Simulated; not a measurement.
# S2BiSe, r2SCAN: a self-consistent calculation at fixed positions

Program: an electronic-structure code (development build), plane waves with its own PAW datasets. The cell is a known structure type with other elements put in, then strained and with its atoms displaced. It was generated, and needn't be a real material.

## Input

Lengths are in Å, energies in eV and positions fractional. Keys for the starting density, mixing and convergence are left out.

```yaml
crystal:
  lattice:
    - [3.797134, -0.029214, -0.048667]
    - [-1.923867, 3.331497, -0.008225]
    - [-0.078011, -2.284548, 7.220678]
  atoms:
    - { symbol: S, position: [0.229744, 0.582273, 0.854159] }
    - { symbol: S, position: [0.813664, 0.483492, 0.20126] }
    - { symbol: Bi, position: [0.542478, 0.017643, 0.500699] }
    - { symbol: Se, position: [0.98194, 0.00337, 0.074819] }
kpoints:
  mp_grid: { grid: [6, 6, 3], shift: [0.5, 0.0, 0.5] }
magnetization:
  spin_polarized: false
scf:
  occupations: { method: gaussian, width: 0.282 }
  lower_state_search: "off"
hamiltonian:
  pseudopotentials: { kind: paw }
  xc: r2scan
basis:
  ecutwfc: 500
```

## Result

- Free energy: -19698.2715 eV per cell, -4924.5679 eV per atom (its zero depends on the PAW datasets)
- Energy extrapolated to zero smearing: -19698.2130 eV per cell
- Valence electrons: 43
- k-points at the start of the run: 54
- Spin: not polarised

Electrons near each atom are the smooth valence density's integral over a sphere (radii in Å: S 1.32, Bi 1.40, Se 1.40). The spheres may overlap, only waves up to 11 Å⁻¹ are summed, and the values aren't ionic charges.

| Atom | Electrons |
|---|---|
| S 1 | 5.12 |
| S 2 | 5.48 |
| Bi 3 | 12.60 |
| Se 4 | 15.14 |

Long-wave Fourier components of the smooth valence density, as its integral over the cell times exp(-iG·r), in electrons:

| h k l | d, Å | Re | Im |
|---|---|---|---|
| 0 0 1 | 7.196 | 4.77 | -7.34 |
| 0 0 2 | 3.598 | 12.7 | -8.28 |
| 0 1 -1 | 3.288 | 0.78 | 5.84 |
| 1 -1 0 | 3.285 | -0.36 | 2.66 |
| 1 0 0 | 3.220 | 4.55 | 3.21 |
| 1 0 -1 | 3.160 | 13.1 | 3.81 |
| 1 -1 1 | 3.159 | 13.1 | -4.40 |
| 0 1 0 | 3.152 | 14.1 | -0.06 |
| 0 1 -2 | 2.851 | 17.4 | 8.02 |
| 1 -1 -1 | 2.842 | 18.1 | 5.39 |
| 1 0 1 | 2.759 | 20.5 | -6.79 |
| 1 0 -2 | 2.650 | -5.36 | 9.55 |
| 1 -1 2 | 2.614 | -1.14 | -5.56 |
| 0 1 1 | 2.604 | -0.47 | -2.81 |

This state isn't known to be the ground state.
